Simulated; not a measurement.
# Mn2O4Ag4, r2SCAN: a self-consistent calculation at fixed positions

Program: an electronic-structure code (development build), plane waves with its own PAW datasets. The cell is a known structure type with other elements put in, at an estimated volume. It was generated, and needn't be a real material.

## Input

Lengths are in Å, energies in eV and positions fractional. Keys for the starting density, mixing and convergence are left out.

```yaml
crystal:
  lattice:
    - [2.59309584, 1.49711136, 0.0]
    - [1.72873732, 0.0, -8.24908468]
    - [-0.86435852, 4.49133407, -8.24908468]
  atoms:
    - { symbol: Mn, position: [0.0, 0.0, 0.0], spin: 4.5 }
    - { symbol: Mn, position: [0.5, 0.5, 0.5], spin: -4.5 }
    - { symbol: O, position: [0.0841, 0.568, 0.3053], spin: 0.0 }
    - { symbol: O, position: [0.5841, 0.068, 0.8053], spin: 0.0 }
    - { symbol: O, position: [0.4159, 0.932, 0.1947], spin: 0.0 }
    - { symbol: O, position: [0.9159, 0.432, 0.6947], spin: 0.0 }
    - { symbol: Ag, position: [0.18665, 0.03668, 0.60445], spin: 0.0 }
    - { symbol: Ag, position: [0.68665, 0.53668, 0.10445], spin: 0.0 }
    - { symbol: Ag, position: [0.31335, 0.46332, 0.89555], spin: 0.0 }
    - { symbol: Ag, position: [0.81335, 0.96332, 0.39555], spin: 0.0 }
kpoints:
  mp_grid: { grid: [6, 4, 4], shift: [0.0, 0.5, 0.0] }
magnetization:
  spin_polarized: true
scf:
  occupations: { method: gaussian, width: 0.0208 }
hamiltonian:
  pseudopotentials: { kind: paw }
  xc: r2scan
basis:
  ecutwfc: 500
```

## Result

- Free energy: -40498.4879 eV per cell, -4049.8488 eV per atom (its zero depends on the PAW datasets)
- Energy extrapolated to zero smearing: -40498.4879 eV per cell
- Valence electrons: 130
- k-points at the start of the run: 48
- Spin: collinear
- Total spin moment of the cell: about 0.0 μB

Electrons near each atom are the smooth valence density's integral over a sphere (radii in Å: Mn 1.40, O 0.95, Ag 1.40). The spheres may overlap, only waves up to 11 Å⁻¹ are summed, and the values aren't ionic charges. The spin moments are the program's own, from other spheres that don't overlap.

| Atom | Electrons | Spin moment, μB |
|---|---|---|
| Mn 1 | 14.92 | 3.28 |
| Mn 2 | 14.92 | -3.28 |
| O 3 | 5.70 | -0.04 |
| O 4 | 5.70 | 0.04 |
| O 5 | 5.70 | 0.04 |
| O 6 | 5.70 | -0.04 |
| Ag 7 | 17.98 | 0.00 |
| Ag 8 | 17.98 | 0.00 |
| Ag 9 | 17.98 | 0.00 |
| Ag 10 | 17.98 | 0.00 |

Long-wave Fourier components of the smooth valence density, as its integral over the cell times exp(-iG·r), in electrons:

| h k l | d, Å | Re | Im |
|---|---|---|---|
| 0 1 1 | 8.249 | -0.87 | 0.00 |
| 0 2 2 | 4.125 | 11.5 | 0.00 |
| 0 3 3 | 2.750 | 48.9 | 0.00 |
| 1 1 0 | 2.579 | 16.8 | 0.00 |
| 1 0 1 | 2.579 | 17.7 | 0.00 |
| 0 0 2 | 2.579 | 17.7 | 0.00 |
| 1 0 -1 | 2.538 | -17.1 | 0.00 |
| 1 1 2 | 2.538 | -23.0 | 0.00 |
| 0 1 -1 | 2.538 | -23.0 | 0.00 |
| 1 2 1 | 2.392 | 30.2 | 0.00 |
| 1 -1 0 | 2.392 | 27.1 | 0.00 |
| 0 1 3 | 2.392 | 27.1 | 0.00 |
| 1 -1 -2 | 2.297 | 66.0 | 0.00 |
| 1 2 3 | 2.297 | 62.2 | 0.00 |

This state isn't known to be the ground state.
